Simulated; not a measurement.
# Ag2Fe2S4, ωPBEh: a self-consistent calculation at fixed positions

Program: an electronic-structure code (development build), plane waves with its own PAW datasets. The cell is a known structure type with other elements put in, then strained and with its atoms displaced. It was generated, and needn't be a real material.

## Input

Lengths are in Å, energies in eV and positions fractional. Keys for the starting density, mixing and convergence are left out.

```yaml
crystal:
  lattice:
    - [-0.093499, 4.945919, -0.013539]
    - [5.522942, -2.575598, -0.003778]
    - [2.536671, 2.440269, -5.687284]
  atoms:
    - { symbol: Ag, position: [0.046542, 0.694128, 0.640747] }
    - { symbol: Ag, position: [0.939844, 0.240089, 0.380042] }
    - { symbol: Fe, position: [0.270176, 0.017074, 0.033335] }
    - { symbol: Fe, position: [0.72285, 0.996339, 0.971904] }
    - { symbol: S, position: [0.185392, 0.137758, 0.695714] }
    - { symbol: S, position: [0.734962, 0.785439, 0.320585] }
    - { symbol: S, position: [0.321692, 0.709573, 0.944243] }
    - { symbol: S, position: [0.552909, 0.254987, 0.118503] }
kpoints:
  mp_grid: { grid: [3, 2, 2], shift: [0, 0, 0] }
magnetization:
  spin_polarized: false
scf:
  occupations: { method: gaussian, width: 0.0261 }
hamiltonian:
  pseudopotentials: { kind: paw }
  xc: wpbeh
basis:
  ecutwfc: 420
```

## Result

The hybrid ran on the mesh above. Its free energy and density were then corrected to a 5×4×3 mesh, by adding the change that a PBE run showed between the two meshes.

- Free energy: -27750.5016 eV per cell, -3468.8127 eV per atom (its zero depends on the PAW datasets)
- Valence electrons: 94
- k-points at the start of the run: 8
- Spin: not polarised

Electrons near each atom are the smooth valence density's integral over a sphere (radii in Å: Ag 1.40, Fe 1.40, S 1.32). The spheres may overlap, only waves up to 11 Å⁻¹ are summed, and the values aren't ionic charges.

| Atom | Electrons |
|---|---|
| Ag 1 | 17.83 |
| Ag 2 | 17.84 |
| Fe 3 | 16.80 |
| Fe 4 | 16.48 |
| S 5 | 5.48 |
| S 6 | 5.30 |
| S 7 | 5.50 |
| S 8 | 5.74 |

Long-wave Fourier components of the smooth valence density, as its integral over the cell times exp(-iG·r), in electrons:

| h k l | d, Å | Re | Im |
|---|---|---|---|
| 0 0 1 | 5.676 | 9.76 | -0.36 |
| 0 1 0 | 4.978 | 25.9 | -1.19 |
| 0 1 1 | 4.881 | 7.00 | -2.77 |
| 1 -1 0 | 4.466 | -12.9 | 1.08 |
| 1 0 1 | 4.356 | -17.0 | 1.06 |
| 1 -1 1 | 3.939 | 13.3 | -7.30 |
| 1 0 0 | 3.840 | 19.8 | -0.77 |
| 1 -1 -1 | 3.196 | -10.1 | 0.73 |
| 1 0 2 | 3.167 | -25.6 | 0.41 |
| 0 1 -1 | 3.149 | 40.6 | 4.23 |
| 0 1 2 | 3.076 | 36.5 | 1.09 |
| 1 -2 0 | 2.973 | -11.5 | 7.31 |
| 1 1 1 | 2.867 | -21.2 | -0.29 |
| 0 0 2 | 2.838 | 17.4 | -1.00 |

This state isn't known to be the ground state.
